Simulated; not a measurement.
# Cs2In2Te4, PBE: a self-consistent calculation at fixed positions

Program: an electronic-structure code (development build), plane waves with its own PAW datasets. The cell is a known structure type with other elements put in, then strained and with its atoms displaced. It was generated, and needn't be a real material.

## Input

Lengths are in Å, energies in eV and positions fractional. Keys for the starting density, mixing and convergence are left out.

```yaml
crystal:
  lattice:
    - [-4.303698, 4.299417, 3.888037]
    - [4.267696, -4.221203, 3.757169]
    - [4.518246, 4.435751, -3.798419]
  atoms:
    - { symbol: Cs, position: [0.254872, 0.244617, 0.004685] }
    - { symbol: Cs, position: [0.75393, 0.75812, 0.000132] }
    - { symbol: In, position: [0.758955, 0.256906, 0.512884] }
    - { symbol: In, position: [0.254837, 0.744659, 0.513836] }
    - { symbol: Te, position: [0.680539, 0.16912, 0.848836] }
    - { symbol: Te, position: [0.177939, 0.328791, 0.512576] }
    - { symbol: Te, position: [0.299203, 0.813578, 0.13717] }
    - { symbol: Te, position: [0.828005, 0.673087, 0.493904] }
kpoints:
  mp_grid: { grid: [3, 3, 3], shift: [0.0, 0.0, 0.5] }
magnetization:
  spin_polarized: false
scf:
  occupations: { method: fermi_dirac }
  lower_state_search: "off"
hamiltonian:
  pseudopotentials: { kind: paw }
  xc: pbe
basis:
  ecutwfc: 420
```

## Result

- Free energy: -50462.2361 eV per cell, -6307.7795 eV per atom (its zero depends on the PAW datasets)
- Energy extrapolated to zero smearing: -50462.2351 eV per cell
- Valence electrons: 108
- k-points at the start of the run: 14
- Spin: not polarised

Electrons near each atom are the smooth valence density's integral over a sphere (radii in Å: Cs 1.40, In 1.40, Te 1.40). The spheres may overlap, only waves up to 11 Å⁻¹ are summed, and the values aren't ionic charges.

| Atom | Electrons |
|---|---|
| Cs 1 | 6.72 |
| Cs 2 | 6.72 |
| In 3 | 11.36 |
| In 4 | 11.38 |
| Te 5 | 14.13 |
| Te 6 | 14.15 |
| Te 7 | 14.09 |
| Te 8 | 14.14 |

Long-wave Fourier components of the smooth valence density, as the integral over the cell of the density times exp(-iG·r), in electrons:

| h k l | d, Å | Re | Im |
|---|---|---|---|
| 0 0 1 | 6.346 | -19.3 | 2.96 |
| 1 -1 0 | 6.042 | -20.5 | 0.13 |
| 1 0 0 | 5.810 | 2.71 | -0.91 |
| 1 0 -1 | 5.794 | -0.11 | 0.21 |
| 0 1 0 | 5.736 | -1.15 | 0.76 |
| 0 1 -1 | 5.691 | 1.07 | 0.14 |
| 1 -1 -1 | 4.389 | 3.54 | 1.19 |
| 1 -1 1 | 4.363 | -2.09 | -3.04 |
| 1 1 -1 | 3.822 | 18.6 | 1.13 |
| 1 0 1 | 3.555 | -29.5 | -1.87 |
| 0 1 1 | 3.545 | 33.0 | 1.72 |
| 1 0 -2 | 3.544 | 33.8 | -0.23 |
| 0 1 -2 | 3.513 | -28.9 | 0.33 |
| 2 -1 -1 | 3.461 | -33.6 | -0.12 |

This state isn't known to be the ground state.
